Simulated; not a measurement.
# Ge2Ca2N2, r2SCAN: a self-consistent calculation at fixed positions

Program: an electronic-structure code (development build), plane waves with its own PAW datasets. The cell is a known structure type with other elements put in, at an estimated volume. It was generated, and needn't be a real material.

## Input

Lengths are in Å, energies in eV and positions fractional. Keys for the starting density, mixing and convergence are left out.

```yaml
crystal:
  lattice:
    - [3.549713, 0.0, 0.0]
    - [0.0, 3.549713, 0.0]
    - [0.0, 0.0, 7.515052]
  atoms:
    - { symbol: Ge, position: [0.0, 0.5, 0.0839] }
    - { symbol: Ge, position: [0.5, 0.0, 0.9161] }
    - { symbol: Ca, position: [0.0, 0.5, 0.6503] }
    - { symbol: Ca, position: [0.5, 0.0, 0.3497] }
    - { symbol: "N", position: [0.0, 0.5, 0.33] }
    - { symbol: "N", position: [0.5, 0.0, 0.67] }
kpoints:
  mp_grid: { grid: [5, 5, 3], shift: [0.0, 0.0, 0.0] }
magnetization:
  spin_polarized: false
scf:
  occupations: { method: fermi_dirac }
  lower_state_search: "off"
hamiltonian:
  pseudopotentials: { kind: paw }
  xc: r2scan
basis:
  ecutwfc: 500
```

## Result

- Free energy: -13023.0603 eV per cell, -2170.5100 eV per atom (its zero depends on the PAW datasets)
- Energy extrapolated to zero smearing: -13023.0293 eV per cell
- Valence electrons: 58
- k-points at the start of the run: 12
- Spin: not polarised

Electrons near each atom are the smooth valence density's integral over a sphere (radii in Å: Ge 1.40, Ca 1.40, N 1.02). The spheres may overlap, only waves up to 11 Å⁻¹ are summed, and the values aren't ionic charges.

| Atom | Electrons |
|---|---|
| Ge 1 | 13.18 |
| Ge 2 | 13.18 |
| Ca 3 | 8.66 |
| Ca 4 | 8.66 |
| N 5 | 4.90 |
| N 6 | 4.90 |

Long-wave Fourier components of the smooth valence density, as its integral over the cell times exp(-iG·r), in electrons:

| h k l | d, Å | Re | Im |
|---|---|---|---|
| 0 0 1 | 7.515 | 7.48 | 0.00 |
| 0 0 2 | 3.757 | 2.37 | 0.00 |
| 0 1 1 | 3.210 | 0.00 | 6.85 |
| 0 1 -1 | 3.210 | 0.00 | -6.85 |
| 1 0 1 | 3.210 | 0.00 | -6.85 |
| 1 0 -1 | 3.210 | 0.00 | 6.85 |
| 0 1 2 | 2.580 | 0.00 | 19.4 |
| 0 1 -2 | 2.580 | 0.00 | -19.4 |
| 1 0 2 | 2.580 | 0.00 | -19.4 |
| 1 0 -2 | 2.580 | 0.00 | 19.4 |
| 1 1 0 | 2.510 | -32.6 | 0.00 |
| 1 -1 0 | 2.510 | -32.6 | 0.00 |
| 0 0 3 | 2.505 | 15.4 | 0.00 |
| 1 1 1 | 2.381 | -6.47 | 0.00 |

This state isn't known to be the ground state.
